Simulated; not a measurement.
# Si2Sb2O8, LDA with spin-orbit coupling: a self-consistent calculation at fixed positions

Program: an electronic-structure code (development build), plane waves with its own PAW datasets. The cell is a known structure type with other elements put in, at an estimated volume. It was generated, and needn't be a real material.

## Input

Lengths are in Å, energies in eV and positions fractional. Keys for the starting density, mixing and convergence are left out.

```yaml
crystal:
  lattice:
    - [4.657301, 0.0, 0.0]
    - [0.0, 6.727537, 0.0]
    - [-0.31924, 0.0, 5.145784]
  atoms:
    - { symbol: Si, position: [0.7172, 0.25, 0.1101] }
    - { symbol: Si, position: [0.2828, 0.75, 0.8899] }
    - { symbol: Sb, position: [0.2067, 0.25, 0.6782] }
    - { symbol: Sb, position: [0.7933, 0.75, 0.3218] }
    - { symbol: O, position: [0.8348, 0.25, 0.819] }
    - { symbol: O, position: [0.1652, 0.75, 0.181] }
    - { symbol: O, position: [0.3699, 0.25, 0.0375] }
    - { symbol: O, position: [0.6301, 0.75, 0.9625] }
    - { symbol: O, position: [0.8069, 0.0625, 0.2847] }
    - { symbol: O, position: [0.1931, 0.5625, 0.7153] }
    - { symbol: O, position: [0.1931, 0.9375, 0.7153] }
    - { symbol: O, position: [0.8069, 0.4375, 0.2847] }
kpoints:
  mp_grid: { grid: [4, 3, 4], shift: [0.5, 0.0, 0.0] }
magnetization:
  noncollinear: true
  spin_orbit: true
scf:
  occupations: { method: fermi_dirac }
hamiltonian:
  pseudopotentials: { kind: paw_fr }
  xc: lda
basis:
  ecutwfc: 420
```

## Result

- Free energy: -18336.6518 eV per cell, -1528.0543 eV per atom (its zero depends on the PAW datasets)
- Energy extrapolated to zero smearing: -18336.5437 eV per cell
- Valence electrons: 86
- k-points at the start of the run: 16
- Spin: spinor wavefunctions, with every site's spin moment under 0.01 μB

Electrons near each atom are the smooth valence density's integral over a sphere (radii in Å: Si 1.40, Sb 1.40, O 0.95). The spheres may overlap, only waves up to 11 Å⁻¹ are summed, and the values aren't ionic charges.

| Atom | Electrons |
|---|---|
| Si 1 | 7.51 |
| Si 2 | 7.51 |
| Sb 3 | 13.37 |
| Sb 4 | 13.37 |
| O 5 | 5.85 |
| O 6 | 5.85 |
| O 7 | 5.81 |
| O 8 | 5.81 |
| O 9 | 5.78 |
| O 10 | 5.78 |
| O 11 | 5.78 |
| O 12 | 5.78 |

Long-wave Fourier components of the smooth valence density, as its integral over the cell times exp(-iG·r), in electrons:

| h k l | d, Å | Re | Im |
|---|---|---|---|
| 0 0 1 | 5.146 | 3.83 | 0.00 |
| 1 0 0 | 4.648 | 10.9 | 0.00 |
| 0 1 1 | 4.087 | 16.1 | 0.00 |
| 0 1 -1 | 4.087 | -16.1 | 0.00 |
| 1 1 0 | 3.824 | -8.05 | 0.00 |
| 1 -1 0 | 3.824 | 8.05 | 0.00 |
| 1 0 -1 | 3.561 | -35.9 | 0.00 |
| 0 2 0 | 3.364 | -26.9 | 0.00 |
| 1 0 1 | 3.348 | 17.8 | 0.00 |
| 1 1 -1 | 3.147 | -3.38 | 0.00 |
| 1 -1 -1 | 3.147 | 3.38 | 0.00 |
| 1 1 1 | 2.997 | 11.9 | 0.00 |
| 1 -1 1 | 2.997 | -11.9 | 0.00 |
| 0 2 1 | 2.816 | -8.45 | 0.00 |

This state isn't known to be the ground state.
